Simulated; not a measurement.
# Pb2Cl2F2, r2SCAN: a self-consistent calculation at fixed positions

Program: an electronic-structure code (development build), plane waves with its own PAW datasets. The cell is strained, with displaced atoms. It was generated, and needn't be a real material.

## Input

Lengths are in Å, energies in eV and positions fractional. Keys for the starting density, mixing and convergence are left out.

```yaml
crystal:
  lattice:
    - [4.047822, 0.118905, -0.000251]
    - [0.118905, 4.011354, 0.018697]
    - [-0.000442, 0.032961, 7.080274]
  atoms:
    - { symbol: Pb, position: [0.026136, 0.455891, 0.219463] }
    - { symbol: Pb, position: [0.524842, 0.036722, 0.775286] }
    - { symbol: Cl, position: [0.013316, 0.434779, 0.646515] }
    - { symbol: Cl, position: [0.538462, 0.02842, 0.337828] }
    - { symbol: F, position: [0.497794, 0.483145, 0.002964] }
    - { symbol: F, position: [0.003236, 0.982971, 0.012203] }
kpoints:
  mp_grid: { grid: [5, 5, 3], shift: [0.5, 0.0, 0.5] }
magnetization:
  spin_polarized: false
scf:
  occupations: { method: fermi_dirac }
  lower_state_search: "off"
hamiltonian:
  pseudopotentials: { kind: paw }
  xc: r2scan
basis:
  ecutwfc: 500
```

## Result

- Free energy: -27634.0630 eV per cell, -4605.6772 eV per atom (its zero depends on the PAW datasets)
- Energy extrapolated to zero smearing: -27634.0630 eV per cell
- Valence electrons: 56
- k-points at the start of the run: 38
- Spin: not polarised

Electrons near each atom are the smooth valence density's integral over a sphere (radii in Å: Pb 1.40, Cl 1.28, F 0.96). The spheres may overlap, only waves up to 11 Å⁻¹ are summed, and the values aren't ionic charges.

| Atom | Electrons |
|---|---|
| Pb 1 | 11.81 |
| Pb 2 | 11.78 |
| Cl 3 | 6.28 |
| Cl 4 | 6.28 |
| F 5 | 6.71 |
| F 6 | 6.71 |

Long-wave Fourier components of the smooth valence density, as the integral over the cell of the density times exp(-iG·r), in electrons:

| h k l | d, Å | Re | Im |
|---|---|---|---|
| 0 0 1 | 7.080 | 10.7 | -0.96 |
| 1 0 0 | 4.043 | 0.11 | 0.48 |
| 0 1 0 | 4.006 | 0.45 | -7.43 |
| 0 0 2 | 3.540 | -7.45 | -1.93 |
| 1 0 -1 | 3.511 | 1.39 | 9.47 |
| 1 0 1 | 3.510 | -1.67 | -10.6 |
| 0 1 1 | 3.501 | 0.25 | 10.0 |
| 0 1 -1 | 3.473 | -0.47 | -8.50 |
| 1 1 0 | 2.933 | -9.56 | 3.33 |
| 1 -1 0 | 2.765 | -8.44 | 2.95 |
| 1 1 1 | 2.716 | 10.0 | 1.25 |
| 1 1 -1 | 2.704 | 12.6 | 1.29 |
| 0 1 2 | 2.665 | -1.63 | 12.4 |
| 1 0 -2 | 2.664 | 2.15 | 9.90 |

This state isn't known to be the ground state.
